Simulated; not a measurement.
# P2K4CdPbSr3O, r2SCAN: a self-consistent calculation at fixed positions

Program: an electronic-structure code (development build), plane waves with its own PAW datasets. The cell is a stack of two films. It was generated, and needn't be a real material.

## Input

Lengths are in Å, energies in eV and positions fractional. Keys for the starting density, mixing and convergence are left out.

```yaml
crystal:
  lattice:
    - [5.416793, -0.000296, 0.002083]
    - [-1.428054, 5.034813, -0.001791]
    - [0.00571, -0.003662, 14.854886]
  atoms:
    - { symbol: P, position: [0.189102, 0.421688, 0.441691] }
    - { symbol: P, position: [0.171443, 0.39494, 0.153589] }
    - { symbol: K, position: [0.5423, 0.071962, 0.374684] }
    - { symbol: K, position: [0.827254, 0.72074, 0.219868] }
    - { symbol: K, position: [0.503867, 0.05633, 0.074801] }
    - { symbol: K, position: [0.852497, 0.740523, 0.517411] }
    - { symbol: Cd, position: [0.170988, 0.381581, 0.303124] }
    - { symbol: Pb, position: [0.537227, 0.327305, 0.717873] }
    - { symbol: Sr, position: [0.020432, 0.840753, 0.709423] }
    - { symbol: Sr, position: [0.502245, 0.833639, 0.879256] }
    - { symbol: Sr, position: [0.011355, 0.315746, 0.888111] }
    - { symbol: O, position: [0.010741, 0.803871, 0.882951] }
kpoints:
  mp_grid: { grid: [4, 4, 2], shift: [0.0, 0.0, 0.5] }
magnetization:
  spin_polarized: false
scf:
  occupations: { method: gaussian, width: 0.012 }
  lower_state_search: "off"
hamiltonian:
  pseudopotentials: { kind: paw }
  xc: r2scan
basis:
  ecutwfc: 500
```

## Result

- Free energy: -39113.6637 eV per cell, -3259.4720 eV per atom (its zero depends on the PAW datasets)
- Energy extrapolated to zero smearing: -39113.6637 eV per cell
- Valence electrons: 116
- k-points at the start of the run: 16
- Spin: not polarised

Electrons near each atom are the smooth valence density's integral over a sphere (radii in Å: P 1.39, K 1.40, Cd 1.40, Pb 1.40, Sr 1.40, O 0.95). The spheres may overlap, only waves up to 11 Å⁻¹ are summed, and the values aren't ionic charges.

| Atom | Electrons |
|---|---|
| P 1 | 4.79 |
| P 2 | 4.53 |
| K 3 | 7.86 |
| K 4 | 7.86 |
| K 5 | 7.85 |
| K 6 | 7.85 |
| Cd 7 | 19.36 |
| Pb 8 | 12.13 |
| Sr 9 | 8.05 |
| Sr 10 | 8.07 |
| Sr 11 | 8.05 |
| O 12 | 5.58 |

Long-wave Fourier components of the smooth valence density, as its integral over the cell times exp(-iG·r), in electrons:

| h k l | d, Å | Re | Im |
|---|---|---|---|
| 0 0 1 | 14.855 | -0.11 | -2.53 |
| 0 0 2 | 7.427 | -24.5 | 20.7 |
| 1 0 0 | 5.211 | 7.01 | -7.49 |
| 0 1 0 | 5.035 | -6.72 | -6.41 |
| 0 0 3 | 4.952 | 4.10 | 2.84 |
| 1 0 1 | 4.918 | -15.5 | -4.98 |
| 1 0 -1 | 4.916 | 9.50 | 4.82 |
| 0 1 -1 | 4.769 | 19.0 | -7.12 |
| 0 1 1 | 4.768 | -1.45 | 12.1 |
| 1 0 2 | 4.267 | 7.45 | 15.4 |
| 1 0 -2 | 4.265 | -14.6 | 0.85 |
| 1 -1 0 | 4.246 | 3.86 | 1.24 |
| 0 1 -2 | 4.168 | 8.59 | 13.3 |
| 0 1 2 | 4.167 | 18.3 | 7.81 |

This state isn't known to be the ground state.
